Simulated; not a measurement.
# Ga2MnCo, a composed functional: a self-consistent calculation at fixed positions

Program: an electronic-structure code (development build), plane waves with its own PAW datasets. The cell is disordered. It was generated, and needn't be a real material.

## Input

Lengths are in Å, energies in eV and positions fractional. Keys for the starting density, mixing and convergence are left out.

```yaml
crystal:
  lattice:
    - [3.760193, 0.156721, -0.567823]
    - [0.354138, 4.06329, 0.341284]
    - [0.046227, 0.304416, 3.419334]
  atoms:
    - { symbol: Ga, position: [0.108289, 0.228649, 0.91655] }
    - { symbol: Ga, position: [0.520289, 0.149079, 0.488752] }
    - { symbol: Mn, position: [0.070922, 0.783392, 0.546947] }
    - { symbol: Co, position: [0.636103, 0.608013, 0.041842] }
kpoints:
  mp_grid: { grid: [5, 5, 5], shift: [0.5, 0.0, 0.5] }
magnetization:
  spin_polarized: false
scf:
  occupations: { method: gaussian, width: 0.0194 }
  lower_state_search: "off"
hamiltonian:
  pseudopotentials: { kind: paw }
  xc:
    exchange: { pbe: { weight: 1.0, kappa: 1.037, mu: 0.2619 } }
    correlation: pbesol
basis:
  ecutwfc: 420
```

## Result

- Free energy: -16689.6617 eV per cell, -4172.4154 eV per atom (its zero depends on the PAW datasets)
- Energy extrapolated to zero smearing: -16689.6607 eV per cell
- Valence electrons: 58
- k-points at the start of the run: 63
- Spin: not polarised

Electrons near each atom are the smooth valence density's integral over a sphere (radii in Å: Ga 1.40, Mn 1.40, Co 1.39). The spheres may overlap, only waves up to 11 Å⁻¹ are summed, and the values aren't ionic charges.

| Atom | Electrons |
|---|---|
| Ga 1 | 12.70 |
| Ga 2 | 12.66 |
| Mn 3 | 14.85 |
| Co 4 | 16.79 |

Long-wave Fourier components of the smooth valence density, as its integral over the cell times exp(-iG·r), in electrons:

| h k l | d, Å | Re | Im |
|---|---|---|---|
| 0 1 0 | 3.992 | -1.01 | 2.07 |
| 1 0 0 | 3.736 | -0.67 | 0.36 |
| 0 0 1 | 3.341 | 0.93 | 3.95 |
| 1 1 0 | 2.941 | -2.26 | -4.18 |
| 0 1 1 | 2.842 | -12.6 | 0.84 |
| 1 0 -1 | 2.707 | -8.09 | -1.61 |
| 1 -1 0 | 2.555 | 9.53 | -11.4 |
| 0 1 -1 | 2.352 | -16.4 | -4.92 |
| 1 0 1 | 2.319 | 4.33 | 13.9 |
| 1 -1 -1 | 2.297 | 23.3 | 16.4 |
| 1 1 1 | 2.228 | -5.15 | -28.8 |
| 1 1 -1 | 2.188 | -3.22 | -27.7 |
| 0 2 0 | 1.996 | -13.4 | -14.7 |
| 0 2 1 | 1.878 | 1.73 | -11.8 |

This state isn't known to be the ground state.
